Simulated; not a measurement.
# Cl6Cr2, a composed functional: a self-consistent calculation at fixed positions

Program: an electronic-structure code (development build), plane waves with its own PAW datasets. The cell is a known structure type with other elements put in, at an estimated volume. It was generated, and needn't be a real material.

## Input

Lengths are in Å, energies in eV and positions fractional. Keys for the starting density, mixing and convergence are left out.

```yaml
crystal:
  lattice:
    - [-7.98537782, 0.0, 0.0]
    - [0.0, 0.0, 6.65888433]
    - [0.0, 5.94905821, 3.32944267]
  atoms:
    - { symbol: Cl, position: [0.0, 0.444, 0.0] }
    - { symbol: Cl, position: [0.5, 0.444, 0.0] }
    - { symbol: Cr, position: [0.75, 0.403, 0.806] }
    - { symbol: Cr, position: [0.25, 0.209, 0.194] }
    - { symbol: Cl, position: [0.75, 0.222, 0.556] }
    - { symbol: Cl, position: [0.25, 0.778, 0.444] }
    - { symbol: Cl, position: [0.75, 0.778, 0.444] }
    - { symbol: Cl, position: [0.25, 0.222, 0.556] }
kpoints:
  mp_grid: { grid: [3, 3, 3], shift: [0.0, 0.0, 0.5] }
magnetization:
  spin_polarized: false
scf:
  occupations: { method: fermi_dirac }
  lower_state_search: "off"
hamiltonian:
  pseudopotentials: { kind: paw }
  xc: { exchange: r2scan, correlation: pbe }
basis:
  ecutwfc: 500
```

## Result

- Free energy: -13266.7585 eV per cell, -1658.3448 eV per atom (its zero depends on the PAW datasets)
- Energy extrapolated to zero smearing: -13266.5828 eV per cell
- Valence electrons: 70
- k-points at the start of the run: 8
- Spin: not polarised

Electrons near each atom are the smooth valence density's integral over a sphere (radii in Å: Cl 1.28, Cr 1.40). The spheres may overlap, only waves up to 11 Å⁻¹ are summed, and the values aren't ionic charges.

| Atom | Electrons |
|---|---|
| Cl 1 | 6.18 |
| Cl 2 | 6.18 |
| Cr 3 | 12.60 |
| Cr 4 | 12.60 |
| Cl 5 | 6.09 |
| Cl 6 | 6.09 |
| Cl 7 | 6.10 |
| Cl 8 | 6.10 |

Long-wave Fourier components of the smooth valence density, as its integral over the cell times exp(-iG·r), in electrons:

| h k l | d, Å | Re | Im |
|---|---|---|---|
| 0 0 1 | 5.949 | -2.57 | 0.00 |
| 0 1 0 | 5.811 | -13.6 | -22.3 |
| 0 1 1 | 5.811 | -13.6 | -22.3 |
| 1 0 1 | 4.771 | -21.4 | 0.00 |
| 1 0 -1 | 4.771 | 21.4 | 0.00 |
| 1 1 0 | 4.699 | -4.44 | -12.2 |
| 1 -1 0 | 4.699 | 4.44 | -12.2 |
| 1 1 1 | 4.699 | 4.44 | 12.2 |
| 1 -1 -1 | 4.699 | -4.44 | 12.2 |
| 2 0 0 | 3.993 | -30.6 | 0.00 |
| 0 1 2 | 3.407 | -14.2 | 1.79 |
| 0 1 -1 | 3.407 | -14.2 | 1.79 |
| 0 2 1 | 3.329 | 7.16 | 18.0 |
| 2 0 1 | 3.315 | 16.2 | 0.00 |

This state isn't known to be the ground state.
